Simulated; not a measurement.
# Ca4I2P2, r2SCAN: a self-consistent calculation at fixed positions

Program: an electronic-structure code (development build), plane waves with its own PAW datasets. The cell is a slab in vacuum. It was generated, and needn't be a real material.

## Input

Lengths are in Å, energies in eV and positions fractional. Keys for the starting density, mixing and convergence are left out.

```yaml
crystal:
  lattice:
    - [7.922201, 0.0, 0.0]
    - [1.207551, -4.219197, 0.0]
    - [0.0, 0.0, 23.70490323]
  atoms:
    - { symbol: Ca, position: [0.635441, 0.616873, 0.38543812] }
    - { symbol: Ca, position: [0.614301, 0.137548, 0.55104127] }
    - { symbol: Ca, position: [0.195938, 0.88009, 0.48351075] }
    - { symbol: Ca, position: [0.152392, 0.403707, 0.6414244] }
    - { symbol: I, position: [0.020399, 0.81426, 0.3585756] }
    - { symbol: I, position: [0.894411, 0.513428, 0.52054462] }
    - { symbol: P, position: [0.455156, 0.187307, 0.44224576] }
    - { symbol: P, position: [0.36883, 0.723517, 0.58255385] }
kpoints:
  mp_grid: { grid: [3, 4, 1], shift: [0.0, 0.5, 0.0] }
magnetization:
  spin_polarized: false
scf:
  occupations: { method: fermi_dirac, width: 0.0356 }
  lower_state_search: "off"
hamiltonian:
  pseudopotentials: { kind: paw }
  xc: r2scan
efield:
  axis: 3
  dipole_correction: true
basis:
  ecutwfc: 500
```

## Result

- Free energy: -23869.1455 eV per cell, -2983.6432 eV per atom (its zero depends on the PAW datasets)
- Energy extrapolated to zero smearing: -23869.1423 eV per cell
- Valence electrons: 84
- k-points at the start of the run: 6
- Spin: not polarised

Electrons near each atom are the smooth valence density's integral over a sphere (radii in Å: Ca 1.40, I 1.40, P 1.39). The spheres may overlap, only waves up to 11 Å⁻¹ are summed, and the values aren't ionic charges.

| Atom | Electrons |
|---|---|
| Ca 1 | 8.28 |
| Ca 2 | 8.40 |
| Ca 3 | 8.38 |
| Ca 4 | 8.28 |
| I 5 | 15.09 |
| I 6 | 15.17 |
| P 7 | 4.37 |
| P 8 | 4.36 |

Long-wave Fourier components of the smooth valence density, as the integral over the cell of the density times exp(-iG·r), in electrons:

| h k l | d, Å | Re | Im |
|---|---|---|---|
| 0 0 1 | 23.705 | -69.1 | -7.05 |
| 0 0 2 | 11.852 | 34.7 | 7.39 |
| 0 0 3 | 7.902 | -3.52 | 0.47 |
| 1 0 0 | 7.616 | 15.8 | -0.32 |
| 1 0 1 | 7.251 | -4.98 | -7.10 |
| 1 0 -1 | 7.251 | -15.9 | 3.72 |
| 1 0 2 | 6.407 | -6.06 | 11.5 |
| 1 0 -2 | 6.407 | 5.27 | -0.11 |
| 0 0 4 | 5.926 | -7.88 | -11.8 |
| 1 0 3 | 5.484 | 5.51 | -8.42 |
| 1 0 -3 | 5.484 | 6.89 | -6.94 |
| 0 0 5 | 4.741 | -0.56 | 19.5 |
| 1 0 4 | 4.677 | 9.48 | -0.22 |
| 1 0 -4 | 4.677 | -11.2 | 10.8 |

This state isn't known to be the ground state.
